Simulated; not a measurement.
# Ag2PrSi2, RPBE: a self-consistent calculation at fixed positions

Program: an electronic-structure code (development build), plane waves with its own PAW datasets. The cell is a known structure type with other elements put in, at an estimated volume. It was generated, and needn't be a real material.

## Input

Lengths are in Å, energies in eV and positions fractional. Keys for the starting density, mixing and convergence are left out.

```yaml
crystal:
  lattice:
    - [0.0, 4.14951968, 0.0]
    - [4.14951968, 0.0, 0.0]
    - [2.07476034, 2.07476034, -5.54264486]
  atoms:
    - { symbol: Ag, position: [0.75, 0.25, 0.5] }
    - { symbol: Ag, position: [0.25, 0.75, 0.5] }
    - { symbol: Pr, position: [0.0, 0.0, 0.0] }
    - { symbol: Si, position: [0.378, 0.378, 0.244] }
    - { symbol: Si, position: [0.622, 0.622, 0.756] }
kpoints:
  mp_grid: { grid: [5, 5, 3], shift: [0.5, 0.5, 0.5] }
magnetization:
  spin_polarized: false
scf:
  occupations: { method: fermi_dirac }
  lower_state_search: "off"
hamiltonian:
  pseudopotentials: { kind: paw }
  xc: rpbe
basis:
  ecutwfc: 420
```

## Result

- Free energy: -23420.3265 eV per cell, -4684.0653 eV per atom (its zero depends on the PAW datasets)
- Energy extrapolated to zero smearing: -23420.0929 eV per cell
- Valence electrons: 59
- k-points at the start of the run: 24
- Spin: not polarised

Electrons near each atom are the smooth valence density's integral over a sphere (radii in Å: Ag 1.40, Pr 1.40, Si 1.40). The spheres may overlap, only waves up to 11 Å⁻¹ are summed, and the values aren't ionic charges.

| Atom | Electrons |
|---|---|
| Ag 1 | 18.36 |
| Ag 2 | 18.36 |
| Pr 3 | 10.38 |
| Si 4 | 3.45 |
| Si 5 | 3.45 |

Long-wave Fourier components of the smooth valence density, as its integral over the cell times exp(-iG·r), in electrons:

| h k l | d, Å | Re | Im |
|---|---|---|---|
| 0 0 1 | 5.543 | -23.2 | 0.00 |
| 0 1 0 | 3.886 | 4.83 | 0.00 |
| 1 0 0 | 3.886 | 4.83 | 0.00 |
| 0 1 1 | 3.886 | 4.83 | 0.00 |
| 1 0 1 | 3.886 | 4.83 | 0.00 |
| 1 1 1 | 2.934 | -17.5 | 0.00 |
| 1 -1 0 | 2.934 | -17.5 | 0.00 |
| 0 0 2 | 2.771 | 26.9 | 0.00 |
| 0 1 2 | 2.760 | 5.98 | 0.00 |
| 0 1 -1 | 2.760 | 5.98 | 0.00 |
| 1 0 2 | 2.760 | 5.98 | 0.00 |
| 1 0 -1 | 2.760 | 5.98 | 0.00 |
| 1 1 0 | 2.593 | 26.8 | 0.00 |
| 1 1 2 | 2.593 | 26.8 | 0.00 |

This state isn't known to be the ground state.
